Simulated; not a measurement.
# GeNiI3Be, PBE: a self-consistent calculation at fixed positions

Program: an electronic-structure code (development build), plane waves with its own PAW datasets. The cell is a crystal's, with a point defect. It was generated, and needn't be a real material.

## Input

Lengths are in Å, energies in eV and positions fractional. Keys for the starting density, mixing and convergence are left out.

```yaml
crystal:
  lattice:
    - [5.665172, -0.029894, -0.032734]
    - [-0.029894, 5.491493, 0.049023]
    - [-0.032734, 0.049023, 5.888757]
  atoms:
    - { symbol: Ge, position: [0.984132, 0.013875, 0.95634] }
    - { symbol: Ni, position: [0.489292, 0.53348, 0.512288], spin: 2.0 }
    - { symbol: I, position: [0.535812, 0.975182, 0.008892] }
    - { symbol: I, position: [0.991981, 0.502128, 0.032732] }
    - { symbol: I, position: [0.977787, 0.032788, 0.533289] }
    - { symbol: Be, position: [0.513975, 0.034391, 0.49528] }
kpoints:
  mp_grid: { grid: [3, 4, 3], shift: [0.5, 0.5, 0.0] }
magnetization:
  spin_polarized: true
scf:
  occupations: { method: gaussian, width: 0.0945 }
hamiltonian:
  pseudopotentials: { kind: paw }
  xc: pbe
basis:
  ecutwfc: 420
```

## Result

- Free energy: -32761.8253 eV per cell, -5460.3042 eV per atom (its zero depends on the PAW datasets)
- Energy extrapolated to zero smearing: -32761.8044 eV per cell
- Valence electrons: 85
- k-points at the start of the run: 18
- Spin: collinear
- Total spin moment of the cell: about 1.4 μB

Electrons near each atom are the smooth valence density's integral over a sphere (radii in Å: Ge 1.40, Ni 1.38, I 1.40, Be 1.31). The spheres may overlap, only waves up to 11 Å⁻¹ are summed, and the values aren't ionic charges. The spin moments are the program's own, from other spheres that don't overlap.

| Atom | Electrons | Spin moment, μB |
|---|---|---|
| Ge 1 | 12.92 | 0.00 |
| Ni 2 | 16.86 | 1.18 |
| I 3 | 15.14 | 0.01 |
| I 4 | 15.11 | 0.02 |
| I 5 | 15.13 | 0.01 |
| Be 6 | 1.26 | -0.03 |

Long-wave Fourier components of the smooth valence density, as its integral over the cell times exp(-iG·r), in electrons:

| h k l | d, Å | Re | Im |
|---|---|---|---|
| 0 0 1 | 5.888 | 8.71 | 3.80 |
| 1 0 0 | 5.665 | 9.09 | 6.14 |
| 0 1 0 | 5.491 | 10.9 | 1.56 |
| 1 0 -1 | 4.105 | 14.9 | 1.16 |
| 1 0 1 | 4.059 | 14.3 | 6.20 |
| 0 1 1 | 4.050 | 13.3 | 6.90 |
| 0 1 -1 | 3.982 | 12.0 | -5.50 |
| 1 -1 0 | 3.964 | 12.2 | 14.0 |
| 1 1 0 | 3.922 | 12.7 | -2.14 |
| 1 -1 -1 | 3.319 | -32.8 | -10.9 |
| 1 1 1 | 3.271 | -35.4 | 11.9 |
| 1 -1 1 | 3.258 | -35.4 | 6.36 |
| 1 1 -1 | 3.257 | -35.7 | -5.84 |
| 0 0 2 | 2.944 | 50.0 | -6.26 |

This state isn't known to be the ground state.
